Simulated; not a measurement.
# OAl2, r2SCAN: a self-consistent calculation at fixed positions

Program: an electronic-structure code (development build), plane waves with its own PAW datasets. The system is an isolated atom, molecule or cluster in a periodic box.

## Input

Lengths are in Å, energies in eV and positions fractional. Keys for the starting density, mixing and convergence are left out.

```yaml
crystal:
  lattice:
    - [12.220227, 0.0, 0.0]
    - [0.0, 12.220227, 0.0]
    - [0.0, 0.0, 12.220227]
  atoms:
    - { symbol: O, position: [0.5, 0.5, 0.5] }
    - { symbol: Al, position: [0.387489559, 0.564957911, 0.576417086] }
    - { symbol: Al, position: [0.5, 0.370084178, 0.576417086] }
kpoints:
  mp_grid: { grid: [1, 1, 1], shift: [0.0, 0.0, 0.0] }
magnetization:
  spin_polarized: false
scf:
  occupations: { method: fermi_dirac }
  lower_state_search: "off"
hamiltonian:
  pseudopotentials: { kind: paw }
  xc: r2scan
basis:
  ecutwfc: 500
```

## Result

- Free energy: -1646.7545 eV per cell, -548.9182 eV per atom (its zero depends on the PAW datasets)
- Energy extrapolated to zero smearing: -1646.7544 eV per cell
- Valence electrons: 12
- k-points at the start of the run: 1
- Spin: not polarised

Electrons near each atom are the smooth valence density's integral over a sphere (radii in Å: O 0.95, Al 1.40). The spheres may overlap, only waves up to 11 Å⁻¹ are summed, and the values aren't ionic charges.

| Atom | Electrons |
|---|---|
| O 1 | 5.68 |
| Al 2 | 2.08 |
| Al 3 | 2.08 |

Long-wave Fourier components of the smooth valence density, as its integral over the cell times exp(-iG·r), in electrons:

| h k l | d, Å | Re | Im |
|---|---|---|---|
| 0 0 1 | 12.220 | -10.7 | 2.43 |
| 0 1 0 | 12.220 | -10.2 | -0.84 |
| 1 0 0 | 12.220 | -10.7 | -1.70 |
| 0 1 1 | 8.641 | 9.66 | -1.03 |
| 0 1 -1 | 8.641 | 8.89 | 2.35 |
| 1 0 1 | 8.641 | 10.4 | -0.56 |
| 1 0 -1 | 8.641 | 8.82 | 3.22 |
| 1 1 0 | 8.641 | 9.79 | 2.42 |
| 1 -1 0 | 8.641 | 8.56 | 0.35 |
| 1 1 1 | 7.055 | -10.0 | -0.33 |
| 1 1 -1 | 7.055 | -7.78 | -3.47 |
| 1 -1 1 | 7.055 | -8.10 | 0.70 |
| 1 -1 -1 | 7.055 | -7.79 | -1.25 |
| 0 0 2 | 6.110 | 7.82 | -3.15 |

This state isn't known to be the ground state.
